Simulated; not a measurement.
# KNbSe2, r2SCAN: a self-consistent calculation at fixed positions

Program: an electronic-structure code (development build), plane waves with its own PAW datasets. The cell is a known structure type with other elements put in, at an estimated volume. It was generated, and needn't be a real material.

## Input

Lengths are in Å, energies in eV and positions fractional. Keys for the starting density, mixing and convergence are left out.

```yaml
crystal:
  lattice:
    - [2.021569, 3.50146, 0.0]
    - [-2.021569, 3.50146, 0.0]
    - [-2.021569, 1.16715, 7.440781]
  atoms:
    - { symbol: K, position: [0.5, 0.0, 0.5] }
    - { symbol: Nb, position: [0.0, 0.0, 0.0] }
    - { symbol: Se, position: [0.2653, 0.4694, 0.7959] }
    - { symbol: Se, position: [0.7347, 0.5306, 0.2041] }
kpoints:
  mp_grid: { grid: [5, 5, 3], shift: [0.0, 0.5, 0.5] }
magnetization:
  spin_polarized: false
scf:
  occupations: { method: gaussian, width: 0.0251 }
  lower_state_search: "off"
hamiltonian:
  pseudopotentials: { kind: paw }
  xc: r2scan
basis:
  ecutwfc: 500
```

## Result

- Free energy: -17066.1537 eV per cell, -4266.5384 eV per atom (its zero depends on the PAW datasets)
- Energy extrapolated to zero smearing: -17066.1528 eV per cell
- Valence electrons: 54
- k-points at the start of the run: 24
- Spin: not polarised

Electrons near each atom are the smooth valence density's integral over a sphere (radii in Å: K 1.40, Nb 1.40, Se 1.40). The spheres may overlap, only waves up to 11 Å⁻¹ are summed, and the values aren't ionic charges.

| Atom | Electrons |
|---|---|
| K 1 | 7.88 |
| Nb 2 | 10.95 |
| Se 3 | 15.09 |
| Se 4 | 15.09 |

Long-wave Fourier components of the smooth valence density, as the integral over the cell of the density times exp(-iG·r), in electrons:

| h k l | d, Å | Re | Im |
|---|---|---|---|
| 0 0 1 | 7.441 | 12.0 | 0.00 |
| 0 0 2 | 3.720 | -6.73 | 0.00 |
| 0 1 1 | 3.459 | -0.23 | 0.00 |
| 1 0 0 | 3.459 | -0.23 | 0.00 |
| 1 1 0 | 3.459 | -0.23 | 0.00 |
| 0 1 0 | 3.341 | -9.90 | 0.00 |
| 1 0 -1 | 3.341 | -9.92 | 0.00 |
| 1 1 1 | 3.341 | -9.92 | 0.00 |
| 0 1 2 | 2.966 | 31.6 | 0.00 |
| 1 0 1 | 2.966 | 31.7 | 0.00 |
| 1 1 -1 | 2.966 | 31.7 | 0.00 |
| 0 1 -1 | 2.755 | -8.04 | 0.00 |
| 1 0 -2 | 2.755 | -8.07 | 0.00 |
| 1 1 2 | 2.755 | -8.07 | 0.00 |

This state isn't known to be the ground state.
